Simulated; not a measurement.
# Au2Si2Sr, r2SCAN: a self-consistent calculation at fixed positions

Program: an electronic-structure code (development build), plane waves with its own PAW datasets. The cell is a crystal's, with a point defect. It was generated, and needn't be a real material.

## Input

Lengths are in Å, energies in eV and positions fractional. Keys for the starting density, mixing and convergence are left out.

```yaml
crystal:
  lattice:
    - [0.000621, 4.589787, 0.035471]
    - [4.277243, 0.000621, 0.126756]
    - [1.991872, 2.254051, -5.211478]
  atoms:
    - { symbol: Au, position: [0.79332, 0.189412, 0.473823] }
    - { symbol: Si, position: [0.252739, 0.766177, 0.465408] }
    - { symbol: Sr, position: [0.975271, 0.013044, 0.967764] }
    - { symbol: Si, position: [0.314728, 0.352892, 0.277598] }
    - { symbol: Au, position: [0.619048, 0.604214, 0.784591] }
kpoints:
  mp_grid: { grid: [4, 5, 4], shift: [0.0, 0.5, 0.5] }
magnetization:
  spin_polarized: false
scf:
  occupations: { method: fermi_dirac, width: 0.0524 }
  lower_state_search: "off"
hamiltonian:
  pseudopotentials: { kind: paw }
  xc: r2scan
basis:
  ecutwfc: 500
```

## Result

- Free energy: -31161.3006 eV per cell, -6232.2601 eV per atom (its zero depends on the PAW datasets)
- Energy extrapolated to zero smearing: -31161.2836 eV per cell
- Valence electrons: 56
- k-points at the start of the run: 40
- Spin: not polarised

Electrons near each atom are the smooth valence density's integral over a sphere (radii in Å: Au 1.40, Si 1.40, Sr 1.40). The spheres may overlap, only waves up to 11 Å⁻¹ are summed, and the values aren't ionic charges.

| Atom | Electrons |
|---|---|
| Au 1 | 18.13 |
| Si 2 | 3.33 |
| Sr 3 | 8.04 |
| Si 4 | 3.71 |
| Au 5 | 17.99 |

Long-wave Fourier components of the smooth valence density, as the integral over the cell of the density times exp(-iG·r), in electrons:

| h k l | d, Å | Re | Im |
|---|---|---|---|
| 0 0 1 | 5.285 | -8.19 | 11.4 |
| 1 0 0 | 4.234 | -1.41 | 21.2 |
| 1 0 1 | 4.186 | -9.90 | -17.5 |
| 0 1 0 | 4.042 | -1.01 | -4.72 |
| 0 1 1 | 3.884 | -13.3 | 3.20 |
| 1 -1 0 | 3.128 | 7.06 | 7.60 |
| 1 1 1 | 3.126 | 4.94 | -2.25 |
| 1 0 -1 | 2.816 | 6.14 | -0.01 |
| 0 1 -1 | 2.798 | 6.89 | 18.3 |
| 1 0 2 | 2.774 | 7.85 | 2.85 |
| 1 1 0 | 2.755 | 17.1 | -8.65 |
| 1 -1 1 | 2.729 | 17.2 | 6.33 |
| 1 -1 -1 | 2.655 | 12.7 | -17.3 |
| 0 1 2 | 2.645 | 15.6 | -14.8 |

This state isn't known to be the ground state.
